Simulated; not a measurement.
# In2CdSe4, r2SCAN: a self-consistent calculation at fixed positions

Program: an electronic-structure code (development build), plane waves with its own PAW datasets. The cell is a known structure type with other elements put in, at an estimated volume. It was generated, and needn't be a real material.

## Input

Lengths are in Å, energies in eV and positions fractional. Keys for the starting density, mixing and convergence are left out.

```yaml
crystal:
  lattice:
    - [0.0, 5.835182, 0.0]
    - [5.835182, 0.0, 0.0]
    - [2.917591, 2.917591, -5.834239]
  atoms:
    - { symbol: In, position: [0.75, 0.25, 0.5] }
    - { symbol: Cd, position: [0.0, 0.0, 0.0] }
    - { symbol: Se, position: [0.365, 0.405, 0.73] }
    - { symbol: Se, position: [0.595, 0.095, 0.27] }
    - { symbol: Se, position: [0.905, 0.865, 0.73] }
    - { symbol: Se, position: [0.135, 0.635, 0.27] }
    - { symbol: In, position: [0.5, 0.5, 0.0] }
kpoints:
  mp_grid: { grid: [4, 4, 3], shift: [0.5, 0.5, 0.5] }
magnetization:
  spin_polarized: false
scf:
  occupations: { method: cold, width: 0.0146 }
  lower_state_search: "off"
hamiltonian:
  pseudopotentials: { kind: paw }
  xc: r2scan
basis:
  ecutwfc: 500
```

## Result

- Free energy: -41409.4416 eV per cell, -5915.6345 eV per atom (its zero depends on the PAW datasets)
- Energy extrapolated to zero smearing: -41409.4416 eV per cell
- Valence electrons: 110
- k-points at the start of the run: 24
- Spin: not polarised

Electrons near each atom are the smooth valence density's integral over a sphere (radii in Å: In 1.40, Cd 1.40, Se 1.40). The spheres may overlap, only waves up to 11 Å⁻¹ are summed, and the values aren't ionic charges.

| Atom | Electrons |
|---|---|
| In 1 | 11.49 |
| Cd 2 | 18.83 |
| Se 3 | 15.10 |
| Se 4 | 15.10 |
| Se 5 | 15.10 |
| Se 6 | 15.10 |
| In 7 | 11.49 |

Long-wave Fourier components of the smooth valence density, as the integral over the cell of the density times exp(-iG·r), in electrons:

| h k l | d, Å | Re | Im |
|---|---|---|---|
| 0 0 1 | 5.834 | 10.5 | 0.00 |
| 0 1 0 | 5.219 | 6.75 | -5.15 |
| 0 1 1 | 5.219 | 6.75 | 5.15 |
| 1 0 0 | 5.219 | 6.75 | 5.15 |
| 1 0 1 | 5.219 | 6.75 | -5.15 |
| 1 1 1 | 4.126 | 15.0 | 0.00 |
| 1 -1 0 | 4.126 | 15.0 | 0.00 |
| 1 1 0 | 3.369 | 31.0 | 45.8 |
| 1 1 2 | 3.369 | 31.0 | -45.8 |
| 1 -1 1 | 3.369 | 31.0 | 45.8 |
| 1 -1 -1 | 3.369 | 31.0 | -45.8 |
| 0 1 2 | 3.236 | 6.15 | -11.1 |
| 0 1 -1 | 3.236 | 6.15 | 11.1 |
| 1 0 2 | 3.236 | 6.15 | 11.1 |

This state isn't known to be the ground state.
